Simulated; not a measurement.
# Hg4Se4Cu4Cl4, r2SCAN: a self-consistent calculation at fixed positions

Program: an electronic-structure code (development build), plane waves with its own PAW datasets. The cell is disordered. It was generated, and needn't be a real material.

## Input

Lengths are in Å, energies in eV and positions fractional. Keys for the starting density, mixing and convergence are left out.

```yaml
crystal:
  lattice:
    - [8.017237, -1.573958, 0.33178]
    - [-0.982398, 7.722393, 1.419631]
    - [-0.23113, -0.912241, 6.429821]
  atoms:
    - { symbol: Hg, position: [0.398674, 0.209203, 0.876476] }
    - { symbol: Hg, position: [0.748258, 0.253676, 0.647752] }
    - { symbol: Hg, position: [0.76128, 0.425481, 0.06581] }
    - { symbol: Hg, position: [0.133428, 0.934586, 0.169692] }
    - { symbol: Se, position: [0.302184, 0.825893, 0.776522] }
    - { symbol: Se, position: [0.876644, 0.122329, 0.268849] }
    - { symbol: Se, position: [0.275118, 0.329777, 0.293623] }
    - { symbol: Se, position: [0.697324, 0.776837, 0.111697] }
    - { symbol: Cu, position: [0.922177, 0.646933, 0.49797] }
    - { symbol: Cu, position: [0.664844, 0.843805, 0.63916] }
    - { symbol: Cu, position: [0.075928, 0.036156, 0.618848] }
    - { symbol: Cu, position: [0.505335, 0.100006, 0.302247] }
    - { symbol: Cl, position: [0.12011, 0.572053, 0.135007] }
    - { symbol: Cl, position: [0.392862, 0.721825, 0.349602] }
    - { symbol: Cl, position: [0.308923, 0.491654, 0.670788] }
    - { symbol: Cl, position: [0.03915, 0.293475, 0.901323] }
kpoints:
  mp_grid: { grid: [3, 3, 3], shift: [0.0, 0.0, 0.0] }
magnetization:
  spin_polarized: false
scf:
  occupations: { method: methfessel_paxton, width: 0.0352 }
  lower_state_search: "off"
hamiltonian:
  pseudopotentials: { kind: paw }
  xc: r2scan
basis:
  ecutwfc: 500
```

## Result

- Free energy: -108073.8336 eV per cell, -6754.6146 eV per atom (its zero depends on the PAW datasets)
- Energy extrapolated to zero smearing: -108073.8336 eV per cell
- Valence electrons: 248
- k-points at the start of the run: 14
- Spin: not polarised

Electrons near each atom are the smooth valence density's integral over a sphere (radii in Å: Hg 1.40, Se 1.40, Cu 1.40, Cl 1.28). The spheres may overlap, only waves up to 11 Å⁻¹ are summed, and the values aren't ionic charges.

| Atom | Electrons |
|---|---|
| Hg 1 | 18.42 |
| Hg 2 | 18.49 |
| Hg 3 | 18.43 |
| Hg 4 | 18.43 |
| Se 5 | 14.67 |
| Se 6 | 14.68 |
| Se 7 | 14.66 |
| Se 8 | 14.60 |
| Cu 9 | 17.87 |
| Cu 10 | 17.87 |
| Cu 11 | 17.92 |
| Cu 12 | 17.92 |
| Cl 13 | 6.17 |
| Cl 14 | 6.12 |
| Cl 15 | 6.12 |
| Cl 16 | 6.18 |

Long-wave Fourier components of the smooth valence density, as its integral over the cell times exp(-iG·r), in electrons:

| h k l | d, Å | Re | Im |
|---|---|---|---|
| 1 0 0 | 7.785 | 5.45 | 8.47 |
| 0 1 0 | 7.530 | 34.1 | -15.2 |
| 1 -1 0 | 6.488 | -1.23 | -22.4 |
| 0 0 1 | 6.484 | -10.5 | -11.4 |
| 1 0 1 | 5.105 | -10.9 | -16.0 |
| 0 1 1 | 5.059 | -18.3 | -9.79 |
| 1 0 -1 | 4.868 | -13.8 | -1.19 |
| 0 1 -1 | 4.780 | -7.99 | -11.7 |
| 1 1 0 | 4.740 | -7.78 | -5.94 |
| 1 -1 -1 | 4.608 | 4.26 | -9.76 |
| 1 -1 1 | 4.565 | -5.01 | -20.8 |
| 2 -1 0 | 3.988 | 0.69 | -26.2 |
| 1 1 1 | 3.952 | 14.6 | -7.81 |
| 2 0 0 | 3.893 | -29.6 | 3.37 |

This state isn't known to be the ground state.
